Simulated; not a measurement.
# Te20Hf4Se, r2SCAN: a self-consistent calculation at fixed positions

Program: an electronic-structure code (development build), plane waves with its own PAW datasets. The cell is a crystal's, with a point defect. It was generated, and needn't be a real material.

## Input

Lengths are in Å, energies in eV and positions fractional. Keys for the starting density, mixing and convergence are left out.

```yaml
crystal:
  lattice:
    - [7.785127, 0.038702, 0.025408]
    - [1.911, -7.050061, -0.056539]
    - [-0.043889, -0.119169, -13.564802]
  atoms:
    - { symbol: Te, position: [0.347137, 0.681346, 0.744929] }
    - { symbol: Te, position: [0.816558, 0.65183, 0.745455] }
    - { symbol: Te, position: [0.153508, 0.338969, 0.241061] }
    - { symbol: Te, position: [0.66596, 0.326642, 0.246456] }
    - { symbol: Te, position: [0.139739, 0.554416, 0.553207] }
    - { symbol: Te, position: [0.590233, 0.580631, 0.564686] }
    - { symbol: Te, position: [0.393911, 0.408263, 0.068478] }
    - { symbol: Te, position: [0.892689, 0.386179, 0.052115] }
    - { symbol: Te, position: [0.400504, 0.416323, 0.437104] }
    - { symbol: Te, position: [0.893185, 0.412988, 0.432149] }
    - { symbol: Te, position: [0.106956, 0.573806, 0.931856] }
    - { symbol: Te, position: [0.592998, 0.581811, 0.933609] }
    - { symbol: Hf, position: [0.153311, 0.39918, 0.74522] }
    - { symbol: Hf, position: [0.649984, 0.37955, 0.748438] }
    - { symbol: Hf, position: [0.339349, 0.618704, 0.248156] }
    - { symbol: Hf, position: [0.834444, 0.641086, 0.234255] }
    - { symbol: Te, position: [0.463157, 0.156899, 0.845294] }
    - { symbol: Te, position: [0.961419, 0.144394, 0.845036] }
    - { symbol: Te, position: [0.056515, 0.879067, 0.343] }
    - { symbol: Te, position: [0.524238, 0.836421, 0.347587] }
    - { symbol: Te, position: [0.046402, 0.85514, 0.146397] }
    - { symbol: Te, position: [0.536462, 0.864049, 0.137448] }
    - { symbol: Te, position: [0.490593, 0.119274, 0.640606] }
    - { symbol: Te, position: [0.941659, 0.125674, 0.640673] }
    - { symbol: Se, position: [0.871094, 0.96652, 0.997827] }
kpoints:
  mp_grid: { grid: [3, 3, 2], shift: [0.5, 0.5, 0.5] }
magnetization:
  spin_polarized: false
scf:
  occupations: { method: fermi_dirac }
  lower_state_search: "off"
hamiltonian:
  pseudopotentials: { kind: paw }
  xc: r2scan
total_charge: -2
basis:
  ecutwfc: 500
```

## Result

- Free energy: -208290.9768 eV per cell, -8331.6391 eV per atom (its zero depends on the PAW datasets)
- Energy extrapolated to zero smearing: -208290.8351 eV per cell
- Valence electrons: 442
- k-points at the start of the run: 9
- Spin: not polarised

Electrons near each atom are the smooth valence density's integral over a sphere (radii in Å: Te 1.40, Hf 1.40, Se 1.40). The spheres may overlap, only waves up to 11 Å⁻¹ are summed, and the values aren't ionic charges.

| Atom | Electrons |
|---|---|
| Te 1 | 14.24 |
| Te 2 | 14.32 |
| Te 3 | 14.24 |
| Te 4 | 14.21 |
| Te 5 | 14.26 |
| Te 6 | 14.18 |
| Te 7 | 14.15 |
| Te 8 | 14.12 |
| Te 9 | 14.26 |
| Te 10 | 14.09 |
| Te 11 | 14.17 |
| Te 12 | 14.14 |
| Hf 13 | 24.02 |
| Hf 14 | 24.23 |
| Hf 15 | 24.15 |
| Hf 16 | 23.99 |
| Te 17 | 14.22 |
| Te 18 | 14.24 |
| Te 19 | 14.24 |
| Te 20 | 14.22 |
| Te 21 | 14.40 |
| Te 22 | 14.18 |
| Te 23 | 14.14 |
| Te 24 | 14.16 |
| Se 25 | 15.17 |

Long-wave Fourier components of the smooth valence density, as its integral over the cell times exp(-iG·r), in electrons:

| h k l | d, Å | Re | Im |
|---|---|---|---|
| 0 0 1 | 13.563 | 17.2 | 0.31 |
| 1 0 0 | 7.524 | 1.74 | 9.94 |
| 0 1 0 | 7.059 | -108 | 1.60 |
| 0 0 2 | 6.782 | -88.9 | -9.81 |
| 1 0 -1 | 6.610 | 20.3 | 17.9 |
| 1 0 1 | 6.549 | 8.04 | 8.84 |
| 0 1 1 | 6.307 | 75.7 | -0.72 |
| 0 1 -1 | 6.217 | -48.6 | 7.96 |
| 1 1 0 | 5.970 | 19.5 | 11.8 |
| 1 1 1 | 5.477 | 0.09 | 11.0 |
| 1 1 -1 | 5.451 | 3.83 | 11.4 |
| 1 0 -2 | 5.065 | 4.78 | 4.78 |
| 1 0 2 | 5.010 | 14.2 | 8.92 |
| 0 1 2 | 4.934 | 24.2 | -7.27 |

This state isn't known to be the ground state.
